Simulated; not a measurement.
# Pd2CeGa3, PBE +U: a self-consistent calculation at fixed positions

Program: an electronic-structure code (development build), plane waves with its own PAW datasets. The cell matches entry 1527129 of the Crystallography Open Database, at 1.046 times its volume per atom.

## Input

Lengths are in Å, energies in eV and positions fractional. Keys for the starting density, mixing and convergence are left out.

```yaml
crystal:
  lattice:
    - [5.47810881, 0.0, 0.0]
    - [-2.73905441, 4.74418537, 0.0]
    - [0.0, 0.0, 4.31812828]
  atoms:
    - { symbol: Pd, position: [0.3333, 0.6667, 0.0], spin: 1.0 }
    - { symbol: Pd, position: [0.6666, 0.3333, 0.0], spin: 1.0 }
    - { symbol: Ce, position: [0.0, 0.0, 0.0], spin: 1.0 }
    - { symbol: Ga, position: [0.5, 0.0, 0.5], spin: 0.0 }
    - { symbol: Ga, position: [0.5, 0.5, 0.5], spin: 0.0 }
    - { symbol: Ga, position: [0.0, 0.5, 0.5], spin: 0.0 }
kpoints:
  mp_grid: { grid: [4, 4, 4], shift: [0.0, 0.0, 0.5] }
magnetization:
  spin_polarized: true
scf:
  occupations: { method: gaussian, width: 0.2353 }
hamiltonian:
  pseudopotentials: { kind: paw }
  xc: pbe
  hubbard:
    projectors: all-electron-ortho-atomic
    sites:
      - { species: Ce, l: f, u_eff: 4.54 }
      - { species: Pd, l: d, u_eff: 3.31 }
basis:
  ecutwfc: 420
```

## Result

- Free energy: -31872.0712 eV per cell, -5312.0119 eV per atom (its zero depends on the PAW datasets)
- Energy extrapolated to zero smearing: -31872.0278 eV per cell
- Valence electrons: 87
- k-points at the start of the run: 32 (the crystal's symmetry wasn't imposed)
- Spin: collinear
- Total spin moment of the cell: about 1.1 μB

Electrons near each atom are the smooth valence density's integral over a sphere (radii in Å: Pd 1.40, Ce 1.40, Ga 1.40). The spheres may overlap, only waves up to 11 Å⁻¹ are summed, and the values aren't ionic charges. The spin moments are the program's own, from other spheres that don't overlap.

| Atom | Electrons | Spin moment, μB |
|---|---|---|
| Pd 1 | 17.49 | 0.00 |
| Pd 2 | 17.49 | 0.00 |
| Ce 3 | 9.20 | 1.00 |
| Ga 4 | 12.10 | 0.00 |
| Ga 5 | 12.10 | 0.00 |
| Ga 6 | 12.10 | 0.00 |

Long-wave Fourier components of the smooth valence density, as its integral over the cell times exp(-iG·r), in electrons:

| h k l | d, Å | Re | Im |
|---|---|---|---|
| 0 1 0 | 4.744 | -18.2 | 0.00 |
| 1 -1 0 | 4.744 | -18.2 | 0.00 |
| 1 0 0 | 4.744 | -18.2 | 0.00 |
| 0 0 1 | 4.318 | 4.29 | 0.00 |
| 0 1 1 | 3.193 | 2.10 | 0.00 |
| 0 1 -1 | 3.193 | 2.10 | 0.00 |
| 1 -1 1 | 3.193 | 2.09 | 0.00 |
| 1 -1 -1 | 3.193 | 2.09 | 0.00 |
| 1 0 1 | 3.193 | 2.10 | 0.00 |
| 1 0 -1 | 3.193 | 2.10 | 0.00 |
| 1 -2 0 | 2.739 | 16.8 | 0.01 |
| 1 1 0 | 2.739 | 16.8 | 0.01 |
| 2 -1 0 | 2.739 | 16.8 | 0.01 |
| 0 2 0 | 2.372 | 16.9 | 0.00 |

This state isn't known to be the ground state. An open f shell has many self-consistent states, and a run often ends in a higher one.
